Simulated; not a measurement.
# MnSe2H2, PBE: a self-consistent calculation at fixed positions

Program: an electronic-structure code (development build), plane waves with its own PAW datasets. The cell is a known structure type with other elements put in, at an estimated volume. It was generated, and needn't be a real material.

## Input

Lengths are in Å, energies in eV and positions fractional. Keys for the starting density, mixing and convergence are left out.

```yaml
crystal:
  lattice:
    - [2.027444, 3.511633, 0.0]
    - [-2.027444, 3.511633, 0.0]
    - [0.0, 0.0, 5.589508]
  atoms:
    - { symbol: Mn, position: [0.0, 0.0, 0.0] }
    - { symbol: Se, position: [0.3333, 0.3334, 0.226] }
    - { symbol: Se, position: [0.6667, 0.6666, 0.774] }
    - { symbol: H, position: [0.3333, 0.3334, 0.446] }
    - { symbol: H, position: [0.6667, 0.6666, 0.554] }
kpoints:
  mp_grid: { grid: [5, 5, 3], shift: [0.0, 0.0, 0.0] }
magnetization:
  spin_polarized: false
scf:
  occupations: { method: fermi_dirac }
  lower_state_search: "off"
hamiltonian:
  pseudopotentials: { kind: paw }
  xc: pbe
basis:
  ecutwfc: 420
```

## Result

- Free energy: -14865.4426 eV per cell, -2973.0885 eV per atom (its zero depends on the PAW datasets)
- Energy extrapolated to zero smearing: -14865.3245 eV per cell
- Valence electrons: 49
- k-points at the start of the run: 24
- Spin: not polarised

Electrons near each atom are the smooth valence density's integral over a sphere (radii in Å: Mn 1.40, Se 1.40, H 0.66). The spheres may overlap, only waves up to 11 Å⁻¹ are summed, and the values aren't ionic charges.

| Atom | Electrons |
|---|---|
| Mn 1 | 14.17 |
| Se 2 | 15.40 |
| Se 3 | 15.40 |
| H 4 | 0.98 |
| H 5 | 0.98 |

Long-wave Fourier components of the smooth valence density, as its integral over the cell times exp(-iG·r), in electrons:

| h k l | d, Å | Re | Im |
|---|---|---|---|
| 0 0 1 | 5.590 | 16.0 | 0.00 |
| 0 1 0 | 3.512 | -1.24 | 0.00 |
| 1 0 0 | 3.512 | -1.23 | 0.00 |
| 1 1 0 | 3.512 | -1.23 | 0.00 |
| 0 1 1 | 2.974 | -9.61 | 0.00 |
| 0 1 -1 | 2.974 | 28.1 | 0.00 |
| 1 0 1 | 2.974 | -9.61 | 0.00 |
| 1 0 -1 | 2.974 | 28.2 | 0.00 |
| 1 1 1 | 2.974 | 28.2 | 0.00 |
| 1 1 -1 | 2.974 | -9.61 | 0.00 |
| 0 0 2 | 2.795 | -9.16 | 0.00 |
| 0 1 2 | 2.187 | 12.1 | 0.00 |
| 0 1 -2 | 2.187 | 19.7 | 0.00 |
| 1 0 2 | 2.187 | 12.1 | 0.00 |

This state isn't known to be the ground state.
